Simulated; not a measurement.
# LuAl3, PBE: a self-consistent calculation at fixed positions

Program: an electronic-structure code (development build), plane waves with its own PAW datasets. The cell is a known structure type with other elements put in, at an estimated volume. It was generated, and needn't be a real material.

## Input

Lengths are in Å, energies in eV and positions fractional. Keys for the starting density, mixing and convergence are left out.

```yaml
crystal:
  lattice:
    - [0.0, 3.985469, 0.0]
    - [3.985469, 0.0, 0.0]
    - [1.992734, 1.992734, -4.430478]
  atoms:
    - { symbol: Lu, position: [0.5, 0.5, 0.0] }
    - { symbol: Al, position: [0.0, 0.0, 0.0] }
    - { symbol: Al, position: [0.75, 0.25, 0.5] }
    - { symbol: Al, position: [0.25, 0.75, 0.5] }
kpoints:
  mp_grid: { grid: [5, 5, 4], shift: [0.0, 0.0, 0.0] }
magnetization:
  spin_polarized: false
scf:
  occupations: { method: cold, width: 0.098 }
  lower_state_search: "off"
hamiltonian:
  pseudopotentials: { kind: paw }
  xc: pbe
basis:
  ecutwfc: 420
```

## Result

- Free energy: -16345.9987 eV per cell, -4086.4997 eV per atom (its zero depends on the PAW datasets)
- Energy extrapolated to zero smearing: -16345.9992 eV per cell
- Valence electrons: 34
- k-points at the start of the run: 33
- Spin: not polarised

Electrons near each atom are the smooth valence density's integral over a sphere (radii in Å: Lu 1.40, Al 1.40). The spheres may overlap, only waves up to 11 Å⁻¹ are summed, and the values aren't ionic charges.

| Atom | Electrons |
|---|---|
| Lu 1 | 23.16 |
| Al 2 | 2.20 |
| Al 3 | 2.17 |
| Al 4 | 2.17 |

Long-wave Fourier components of the smooth valence density, as the integral over the cell of the density times exp(-iG·r), in electrons:

| h k l | d, Å | Re | Im |
|---|---|---|---|
| 0 0 1 | 4.431 | 19.2 | 0.00 |
| 0 1 0 | 3.635 | -18.0 | 0.00 |
| 1 0 0 | 3.635 | -18.0 | 0.00 |
| 0 1 1 | 3.635 | -18.1 | 0.00 |
| 1 0 1 | 3.635 | -18.1 | 0.00 |
| 1 -1 0 | 2.818 | 16.1 | 0.00 |
| 1 1 1 | 2.818 | 16.1 | 0.00 |
| 1 1 0 | 2.378 | 14.7 | 0.00 |
| 1 -1 1 | 2.378 | 14.7 | 0.00 |
| 1 -1 -1 | 2.378 | 14.7 | 0.00 |
| 1 1 2 | 2.378 | 14.7 | 0.00 |
| 0 1 -1 | 2.373 | -14.6 | 0.00 |
| 1 0 -1 | 2.373 | -14.6 | 0.00 |
| 0 1 2 | 2.373 | -14.6 | 0.00 |

This state isn't known to be the ground state.
